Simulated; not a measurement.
# Sb2Au2Na4, PBE: a self-consistent calculation at fixed positions

Program: an electronic-structure code (development build), plane waves with its own PAW datasets. The cell is strained, with displaced atoms. It was generated, and needn't be a real material.

## Input

Lengths are in Å, energies in eV and positions fractional. Keys for the starting density, mixing and convergence are left out.

```yaml
crystal:
  lattice:
    - [4.590716, 3.697286, 0.014255]
    - [4.621081, -3.734545, -0.001784]
    - [-0.00785, -0.012389, -6.018389]
  atoms:
    - { symbol: Sb, position: [0.238018, 0.802154, 0.707843] }
    - { symbol: Sb, position: [0.792733, 0.230043, 0.248082] }
    - { symbol: Au, position: [0.478413, 0.514875, 0.967709] }
    - { symbol: Au, position: [0.486466, 0.477458, 0.515167] }
    - { symbol: Na, position: [0.647604, 0.99333, 0.730906] }
    - { symbol: Na, position: [0.337032, 0.983155, 0.27432] }
    - { symbol: Na, position: [0.020511, 0.648843, 0.28488] }
    - { symbol: Na, position: [0.051729, 0.312583, 0.741249] }
kpoints:
  mp_grid: { grid: [3, 3, 3], shift: [0.5, 0.5, 0.5] }
magnetization:
  spin_polarized: false
scf:
  occupations: { method: fermi_dirac }
  lower_state_search: "off"
hamiltonian:
  pseudopotentials: { kind: paw }
  xc: pbe
basis:
  ecutwfc: 420
```

## Result

- Free energy: -45216.0533 eV per cell, -5652.0067 eV per atom (its zero depends on the PAW datasets)
- Energy extrapolated to zero smearing: -45216.0527 eV per cell
- Valence electrons: 104
- k-points at the start of the run: 14
- Spin: not polarised

Electrons near each atom are the smooth valence density's integral over a sphere (radii in Å: Sb 1.40, Au 1.40, Na 1.40). The spheres may overlap, only waves up to 11 Å⁻¹ are summed, and the values aren't ionic charges.

| Atom | Electrons |
|---|---|
| Sb 1 | 13.42 |
| Sb 2 | 13.18 |
| Au 3 | 17.90 |
| Au 4 | 18.00 |
| Na 5 | 8.28 |
| Na 6 | 8.28 |
| Na 7 | 8.28 |
| Na 8 | 8.24 |

Long-wave Fourier components of the smooth valence density, as the integral over the cell of the density times exp(-iG·r), in electrons:

| h k l | d, Å | Re | Im |
|---|---|---|---|
| 0 0 1 | 6.018 | -7.92 | 4.70 |
| 0 1 0 | 5.807 | -19.0 | -1.14 |
| 1 0 0 | 5.761 | -21.9 | -8.08 |
| 1 1 0 | 4.606 | 36.4 | -0.54 |
| 0 1 1 | 4.182 | -9.98 | -1.25 |
| 0 1 -1 | 4.176 | 6.57 | 0.10 |
| 1 0 -1 | 4.172 | -12.1 | 10.2 |
| 1 0 1 | 4.151 | 10.6 | -4.28 |
| 1 -1 0 | 3.716 | -6.08 | 4.45 |
| 1 1 -1 | 3.662 | -0.54 | -3.22 |
| 1 1 1 | 3.653 | -0.14 | -1.89 |
| 1 -1 -1 | 3.168 | 19.5 | -2.99 |
| 1 -1 1 | 3.156 | -11.8 | 13.5 |
| 0 0 2 | 3.009 | -19.7 | 0.20 |

This state isn't known to be the ground state.
